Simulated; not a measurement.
# Cu6O14Pr2Ba4, r2SCAN +U: a self-consistent calculation at fixed positions

Program: an electronic-structure code (development build), plane waves with its own PAW datasets. The cell is a slab in vacuum. It was generated, and needn't be a real material.

## Input

Lengths are in Å, energies in eV and positions fractional. Keys for the starting density, mixing and convergence are left out.

```yaml
crystal:
  lattice:
    - [11.923461, 0.0, 0.0]
    - [-0.006534, 3.938007, 0.0]
    - [0.0, 0.0, 23.39768559]
  atoms:
    - { symbol: Cu, position: [0.012945, 0.957989, 0.45392812], spin: 1.0 }
    - { symbol: Cu, position: [0.990925, 0.968233, 0.6315749], spin: 1.0 }
    - { symbol: O, position: [0.002664, 0.006447, 0.37333337] }
    - { symbol: O, position: [0.98769, 0.053461, 0.55262928] }
    - { symbol: O, position: [0.388202, 0.547028, 0.45012466] }
    - { symbol: O, position: [0.379117, 0.458799, 0.63664732] }
    - { symbol: O, position: [0.606246, 0.525002, 0.45872412] }
    - { symbol: O, position: [0.605499, 0.509716, 0.63096169] }
    - { symbol: O, position: [0.349194, 0.986448, 0.37417367] }
    - { symbol: O, position: [0.374444, 0.977543, 0.54674718] }
    - { symbol: O, position: [0.651454, 0.985004, 0.37281286] }
    - { symbol: O, position: [0.627145, 0.95739, 0.54710865] }
    - { symbol: Pr, position: [0.50524, 0.511456, 0.37889737], spin: 2.0 }
    - { symbol: Pr, position: [0.501336, 0.509022, 0.54393796], spin: 2.0 }
    - { symbol: Ba, position: [0.175971, 0.46883, 0.36815719] }
    - { symbol: Ba, position: [0.183711, 0.484891, 0.54721071] }
    - { symbol: Ba, position: [0.832706, 0.514379, 0.3632838] }
    - { symbol: Ba, position: [0.825493, 0.484636, 0.53802015] }
    - { symbol: Cu, position: [0.353402, 0.022389, 0.45766439], spin: 1.0 }
    - { symbol: Cu, position: [0.35129, 0.951787, 0.63671621], spin: 1.0 }
    - { symbol: Cu, position: [0.649288, 0.988753, 0.45898948], spin: 1.0 }
    - { symbol: Cu, position: [0.6469, 0.997865, 0.62419932], spin: 1.0 }
    - { symbol: O, position: [0.162625, 0.029067, 0.44445094] }
    - { symbol: O, position: [0.155648, 0.988084, 0.62753925] }
    - { symbol: O, position: [0.832471, 0.98916, 0.46177488] }
    - { symbol: O, position: [0.816495, 0.986357, 0.62349425] }
kpoints:
  mp_grid: { grid: [2, 5, 1], shift: [0.0, 0.5, 0.0] }
magnetization:
  spin_polarized: true
scf:
  occupations: { method: fermi_dirac, width: 0.0162 }
hamiltonian:
  pseudopotentials: { kind: paw }
  xc: r2scan
  hubbard:
    projectors: all-electron-ortho-atomic
    sites:
      - { species: Cu, l: d, u_eff: 6.43 }
      - { species: Pr, l: f, u_eff: 2.94 }
efield:
  axis: 3
  dipole_correction: true
basis:
  ecutwfc: 500
```

## Result

- Free energy: -85499.6879 eV per cell, -3288.4495 eV per atom (its zero depends on the PAW datasets)
- Energy extrapolated to zero smearing: -85499.6879 eV per cell
- Valence electrons: 264
- k-points at the start of the run: 6
- Spin: collinear

Electrons near each atom are the smooth valence density's integral over a sphere (radii in Å: Cu 1.40, O 0.95, Pr 1.40, Ba 1.40). The spheres may overlap, only waves up to 11 Å⁻¹ are summed, and the values aren't ionic charges. The spin moments are the program's own, from other spheres that don't overlap.

| Atom | Electrons | Spin moment, μB |
|---|---|---|
| Cu 1 | 18.90 | 0.56 |
| Cu 2 | 18.58 | 0.49 |
| O 3 | 5.60 | 0.15 |
| O 4 | 5.56 | 0.41 |
| O 5 | 5.74 | 0.09 |
| O 6 | 5.55 | -0.37 |
| O 7 | 5.76 | 0.07 |
| O 8 | 5.53 | -0.51 |
| O 9 | 5.61 | 0.10 |
| O 10 | 5.67 | -0.05 |
| O 11 | 5.61 | 0.07 |
| O 12 | 5.74 | -0.09 |
| Pr 13 | 10.48 | 1.87 |
| Pr 14 | 10.41 | 1.80 |
| Ba 15 | 7.36 | 0.00 |
| Ba 16 | 7.33 | -0.01 |
| Ba 17 | 7.31 | 0.00 |
| Ba 18 | 7.38 | 0.00 |
| Cu 19 | 18.76 | 0.67 |
| Cu 20 | 18.28 | -0.68 |
| Cu 21 | 18.75 | 0.70 |
| Cu 22 | 18.83 | -0.65 |
| O 23 | 5.66 | 0.10 |
| O 24 | 5.51 | 0.33 |
| O 25 | 5.60 | 0.08 |
| O 26 | 5.50 | 0.42 |

Long-wave Fourier components of the smooth valence density, as the integral over the cell of the density times exp(-iG·r), in electrons:

| h k l | d, Å | Re | Im |
|---|---|---|---|
| 0 0 1 | 23.398 | -216 | 14.8 |
| 1 0 0 | 11.923 | -24.9 | 0.00 |
| 0 0 2 | 11.699 | 101 | -15.0 |
| 1 0 1 | 10.623 | 20.8 | -4.00 |
| 1 0 -1 | 10.623 | 21.8 | 2.02 |
| 1 0 2 | 8.351 | -9.59 | 5.94 |
| 1 0 -2 | 8.351 | -15.4 | -0.09 |
| 0 0 3 | 7.799 | 11.9 | -4.90 |
| 1 0 3 | 6.527 | -3.35 | -3.63 |
| 1 0 -3 | 6.527 | 9.70 | -3.82 |
| 2 0 0 | 5.962 | 17.5 | -0.91 |
| 0 0 4 | 5.849 | -64.6 | 36.4 |
| 2 0 1 | 5.777 | -17.8 | 2.76 |
| 2 0 -1 | 5.777 | -12.2 | 1.34 |

This state isn't known to be the ground state. An open f shell has many self-consistent states, and a run often ends in a higher one.
